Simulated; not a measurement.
# Hg2V2F8, r2SCAN +U: a self-consistent calculation at fixed positions

Program: an electronic-structure code (development build), plane waves with its own PAW datasets. The cell is a known structure type with other elements put in, at an estimated volume. It was generated, and needn't be a real material.

## Input

Lengths are in Å, energies in eV and positions fractional. Keys for the starting density, mixing and convergence are left out.

```yaml
crystal:
  lattice:
    - [3.60870469, 3.60870469, 0.0]
    - [3.60870469, -3.60870469, 0.0]
    - [0.0, 0.0, 6.3425274]
  atoms:
    - { symbol: Hg, position: [0.0, 0.5, 0.5] }
    - { symbol: Hg, position: [0.5, 0.0, 0.5] }
    - { symbol: V, position: [0.0, 0.0, 0.0] }
    - { symbol: V, position: [0.5, 0.5, 0.0] }
    - { symbol: F, position: [0.25, 0.25, 0.0] }
    - { symbol: F, position: [0.75, 0.75, 0.0] }
    - { symbol: F, position: [0.25, 0.75, 0.0] }
    - { symbol: F, position: [0.75, 0.25, 0.0] }
    - { symbol: F, position: [0.0, 0.0, 0.2737] }
    - { symbol: F, position: [0.5, 0.5, 0.2737] }
    - { symbol: F, position: [0.0, 0.0, 0.7263] }
    - { symbol: F, position: [0.5, 0.5, 0.7263] }
kpoints:
  mp_grid: { grid: [4, 4, 3], shift: [0.5, 0.5, 0.5] }
magnetization:
  spin_polarized: true
scf:
  occupations: { method: fermi_dirac, width: 0.0585 }
hamiltonian:
  pseudopotentials: { kind: paw }
  xc: r2scan
  hubbard:
    projectors: all-electron-ortho-atomic
    sites: [{ species: V, l: d, u: 4.14, j: 0.98 }]
total_charge: 1
basis:
  ecutwfc: 500
```

## Result

- Free energy: -39976.7432 eV per cell, -3331.3953 eV per atom (its zero depends on the PAW datasets)
- Energy extrapolated to zero smearing: -39976.7240 eV per cell
- Valence electrons: 121
- k-points at the start of the run: 24 (the crystal's symmetry wasn't imposed)
- Spin: collinear
- Total spin moment of the cell: about 0.0 μB

Electrons near each atom are the smooth valence density's integral over a sphere (radii in Å: Hg 1.40, V 1.40, F 0.96). The spheres may overlap, only waves up to 11 Å⁻¹ are summed, and the values aren't ionic charges. The spin moments are the program's own, from other spheres that don't overlap.

| Atom | Electrons | Spin moment, μB |
|---|---|---|
| Hg 1 | 18.30 | 0.00 |
| Hg 2 | 18.30 | 0.00 |
| V 3 | 14.75 | -0.79 |
| V 4 | 14.75 | 0.79 |
| F 5 | 6.88 | 0.00 |
| F 6 | 6.88 | 0.00 |
| F 7 | 6.88 | 0.00 |
| F 8 | 6.88 | 0.00 |
| F 9 | 6.75 | 0.04 |
| F 10 | 6.75 | -0.04 |
| F 11 | 6.75 | 0.04 |
| F 12 | 6.75 | -0.04 |

Long-wave Fourier components of the smooth valence density, as its integral over the cell times exp(-iG·r), in electrons:

| h k l | d, Å | Re | Im |
|---|---|---|---|
| 0 0 1 | 6.343 | 9.53 | 0.00 |
| 1 1 0 | 3.609 | 13.1 | 0.00 |
| 1 -1 0 | 3.609 | 13.1 | 0.00 |
| 0 0 2 | 3.171 | 43.9 | 0.00 |
| 1 1 1 | 3.137 | 39.2 | 0.00 |
| 1 1 -1 | 3.137 | 39.2 | 0.00 |
| 1 -1 1 | 3.137 | 39.2 | 0.00 |
| 1 -1 -1 | 3.137 | 39.2 | 0.00 |
| 0 2 0 | 2.552 | 35.7 | 0.00 |
| 2 0 0 | 2.552 | 35.7 | 0.00 |
| 1 1 2 | 2.382 | -24.5 | 0.00 |
| 1 1 -2 | 2.382 | -24.5 | 0.00 |
| 1 -1 2 | 2.382 | -24.5 | 0.00 |
| 1 -1 -2 | 2.382 | -24.5 | 0.00 |

This state isn't known to be the ground state.
